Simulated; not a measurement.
# Cd2C4N4, a composed functional: a self-consistent calculation at fixed positions

Program: an electronic-structure code (development build), plane waves with its own PAW datasets. The cell is a slab in vacuum. It was generated, and needn't be a real material.

## Input

Lengths are in Å, energies in eV and positions fractional. Keys for the starting density, mixing and convergence are left out.

```yaml
crystal:
  lattice:
    - [6.515484, 0.0, 0.0]
    - [0.197476, -6.390907, 0.0]
    - [0.0, 0.0, 22.17956328]
  atoms:
    - { symbol: Cd, position: [0.488445, 0.524902, 0.52670505] }
    - { symbol: C, position: [0.193745, 0.192511, 0.44185861] }
    - { symbol: C, position: [0.795424, 0.795331, 0.43503663] }
    - { symbol: C, position: [0.166838, 0.809096, 0.61676432] }
    - { symbol: C, position: [0.794575, 0.194901, 0.6147386] }
    - { symbol: Cd, position: [0.979713, 0.002085, 0.38323568] }
    - { symbol: "N", position: [0.294094, 0.309941, 0.46957695] }
    - { symbol: "N", position: [0.692976, 0.703083, 0.47094879] }
    - { symbol: "N", position: [0.269895, 0.69856, 0.58385826] }
    - { symbol: "N", position: [0.670219, 0.297031, 0.58345122] }
kpoints:
  mp_grid: { grid: [3, 3, 1], shift: [0.0, 0.5, 0.0] }
magnetization:
  spin_polarized: false
scf:
  occupations: { method: fermi_dirac }
  lower_state_search: "off"
hamiltonian:
  pseudopotentials: { kind: paw }
  xc: { exchange: rpw86, correlation: pbe }
efield:
  axis: 3
  dipole_correction: true
  amplitude: -0.155
basis:
  ecutwfc: 420
```

## Result

- Free energy: -19167.7279 eV per cell, -1916.7728 eV per atom (its zero depends on the PAW datasets)
- Energy extrapolated to zero smearing: -19167.6133 eV per cell
- Valence electrons: 76
- k-points at the start of the run: 5
- Spin: not polarised

Electrons near each atom are the smooth valence density's integral over a sphere (radii in Å: Cd 1.40, C 1.06, N 1.02). The spheres may overlap, only waves up to 11 Å⁻¹ are summed, and the values aren't ionic charges.

| Atom | Electrons |
|---|---|
| Cd 1 | 18.69 |
| C 2 | 4.44 |
| C 3 | 4.40 |
| C 4 | 4.21 |
| C 5 | 4.09 |
| Cd 6 | 18.65 |
| N 7 | 5.23 |
| N 8 | 5.19 |
| N 9 | 5.23 |
| N 10 | 5.14 |

Long-wave Fourier components of the smooth valence density, as the integral over the cell of the density times exp(-iG·r), in electrons:

| h k l | d, Å | Re | Im |
|---|---|---|---|
| 0 0 1 | 22.180 | -65.8 | -4.24 |
| 0 0 2 | 11.090 | 40.4 | 5.32 |
| 0 0 3 | 7.393 | -11.8 | -2.15 |
| 1 0 0 | 6.512 | -0.73 | 0.70 |
| 0 1 0 | 6.391 | -0.84 | 2.61 |
| 1 0 1 | 6.249 | 7.40 | -14.7 |
| 1 0 -1 | 6.249 | 3.57 | 14.5 |
| 0 1 1 | 6.141 | 5.06 | -17.3 |
| 0 1 -1 | 6.141 | 6.01 | 12.2 |
| 1 0 2 | 5.616 | -19.6 | 21.7 |
| 1 0 -2 | 5.616 | -13.8 | -24.3 |
| 0 0 4 | 5.545 | -7.85 | -3.70 |
| 0 1 2 | 5.537 | -15.8 | 25.6 |
| 0 1 -2 | 5.537 | -17.5 | -20.9 |

This state isn't known to be the ground state.
